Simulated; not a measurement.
# Gd2O2Br2, a composed functional: a self-consistent calculation at fixed positions

Program: an electronic-structure code (development build), plane waves with its own PAW datasets. The cell is a known structure type with other elements put in, at an estimated volume. It was generated, and needn't be a real material.

## Input

Lengths are in Å, energies in eV and positions fractional. Keys for the starting density, mixing and convergence are left out.

```yaml
crystal:
  lattice:
    - [4.07595, 0.0, 0.0]
    - [0.0, 4.07595, 0.0]
    - [0.0, 0.0, 7.483147]
  atoms:
    - { symbol: Gd, position: [0.25, 0.25, 0.15763], spin: 7.0 }
    - { symbol: Gd, position: [0.75, 0.75, 0.84237], spin: -7.0 }
    - { symbol: O, position: [0.75, 0.25, 0.0] }
    - { symbol: O, position: [0.25, 0.75, 0.0] }
    - { symbol: Br, position: [0.25, 0.25, 0.64087] }
    - { symbol: Br, position: [0.75, 0.75, 0.35913] }
kpoints:
  mp_grid: { grid: [3, 3, 1], shift: [0, 0, 0] }
magnetization:
  spin_polarized: true
scf:
  occupations: { method: gaussian, width: 0.096 }
hamiltonian:
  pseudopotentials: { kind: paw }
  xc: { exchange: pbesol, correlation: pbesol, exx: { coeff: 0.052 } }
basis:
  ecutwfc: 420
```

## Result

The hybrid ran on the mesh above. Its free energy and density were then corrected to a 5×5×3 mesh, by adding the change that a PBEsol run showed between the two meshes.

- Free energy: -25082.4371 eV per cell, -4180.4062 eV per atom (its zero depends on the PAW datasets)
- Valence electrons: 62
- k-points at the start of the run: 3
- Spin: collinear
- Total spin moment of the cell: about 0.0 μB

Electrons near each atom are the smooth valence density's integral over a sphere (radii in Å: Gd 1.40, O 0.95, Br 1.40). The spheres may overlap, only waves up to 11 Å⁻¹ are summed, and the values aren't ionic charges. The spin moments are the program's own, from other spheres that don't overlap.

| Atom | Electrons | Spin moment, μB |
|---|---|---|
| Gd 1 | 15.62 | 6.84 |
| Gd 2 | 15.62 | -6.84 |
| O 3 | 5.67 | 0.00 |
| O 4 | 5.67 | 0.00 |
| Br 5 | 6.09 | 0.01 |
| Br 6 | 6.09 | -0.01 |

Long-wave Fourier components of the smooth valence density, as its integral over the cell times exp(-iG·r), in electrons:

| h k l | d, Å | Re | Im |
|---|---|---|---|
| 0 0 1 | 7.483 | 21.5 | 0.00 |
| 0 0 2 | 3.742 | -1.01 | 0.00 |
| 0 1 1 | 3.579 | -13.9 | 0.00 |
| 0 1 -1 | 3.579 | 13.9 | 0.00 |
| 1 0 1 | 3.579 | -13.9 | 0.00 |
| 1 0 -1 | 3.579 | 13.9 | 0.00 |
| 1 1 0 | 2.882 | -16.4 | 0.00 |
| 1 -1 0 | 2.882 | 16.4 | 0.00 |
| 0 1 2 | 2.756 | -22.5 | 0.00 |
| 0 1 -2 | 2.756 | 22.5 | 0.00 |
| 1 0 2 | 2.756 | -22.5 | 0.00 |
| 1 0 -2 | 2.756 | 22.5 | 0.00 |
| 1 1 1 | 2.689 | 0.94 | 0.00 |
| 1 1 -1 | 2.689 | 0.94 | 0.00 |

This state isn't known to be the ground state.
